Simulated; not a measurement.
# GdIr3, PBE: a self-consistent calculation at fixed positions

Program: an electronic-structure code (development build), plane waves with its own PAW datasets. The cell is a known structure type with other elements put in, at an estimated volume. It was generated, and needn't be a real material.

## Input

Lengths are in Å, energies in eV and positions fractional. Keys for the starting density, mixing and convergence are left out.

```yaml
crystal:
  lattice:
    - [4.07902073, 0.0, 0.0]
    - [0.0, 4.07902073, 0.0]
    - [0.0, 0.0, 4.07902073]
  atoms:
    - { symbol: Gd, position: [0.0, 0.0, 0.0] }
    - { symbol: Ir, position: [0.0, 0.5, 0.5] }
    - { symbol: Ir, position: [0.5, 0.0, 0.5] }
    - { symbol: Ir, position: [0.5, 0.5, 0.0] }
kpoints:
  mp_grid: { grid: [5, 5, 5], shift: [0.0, 0.0, 0.0] }
magnetization:
  spin_polarized: true
scf:
  occupations: { method: fermi_dirac }
hamiltonian:
  pseudopotentials: { kind: paw }
  xc: pbe
basis:
  ecutwfc: 420
```

## Result

- Free energy: -45139.5202 eV per cell, -11284.8800 eV per atom (its zero depends on the PAW datasets)
- Energy extrapolated to zero smearing: -45139.4427 eV per cell
- Valence electrons: 69
- k-points at the start of the run: 10
- Spin: collinear
- Total spin moment of the cell: about 6.8 μB

Electrons near each atom are the smooth valence density's integral over a sphere (radii in Å: Gd 1.40, Ir 1.40). The spheres may overlap, only waves up to 11 Å⁻¹ are summed, and the values aren't ionic charges. The spin moments are the program's own, from other spheres that don't overlap.

| Atom | Electrons | Spin moment, μB |
|---|---|---|
| Gd 1 | 16.16 | 6.89 |
| Ir 2 | 15.95 | -0.05 |
| Ir 3 | 15.95 | -0.05 |
| Ir 4 | 15.95 | -0.05 |

Long-wave Fourier components of the smooth valence density, as its integral over the cell times exp(-iG·r), in electrons:

| h k l | d, Å | Re | Im |
|---|---|---|---|
| 0 0 1 | 4.079 | 0.50 | 0.00 |
| 0 1 0 | 4.079 | 0.50 | 0.00 |
| 1 0 0 | 4.079 | 0.50 | 0.00 |
| 0 1 1 | 2.884 | 0.54 | 0.00 |
| 0 1 -1 | 2.884 | 0.54 | 0.00 |
| 1 0 1 | 2.884 | 0.54 | 0.00 |
| 1 0 -1 | 2.884 | 0.54 | 0.00 |
| 1 1 0 | 2.884 | 0.54 | 0.00 |
| 1 -1 0 | 2.884 | 0.54 | 0.00 |
| 1 1 1 | 2.355 | 30.3 | 0.00 |
| 1 1 -1 | 2.355 | 30.3 | 0.00 |
| 1 -1 1 | 2.355 | 30.3 | 0.00 |
| 1 -1 -1 | 2.355 | 30.3 | 0.00 |
| 0 0 2 | 2.039 | 24.3 | 0.00 |

This state isn't known to be the ground state.
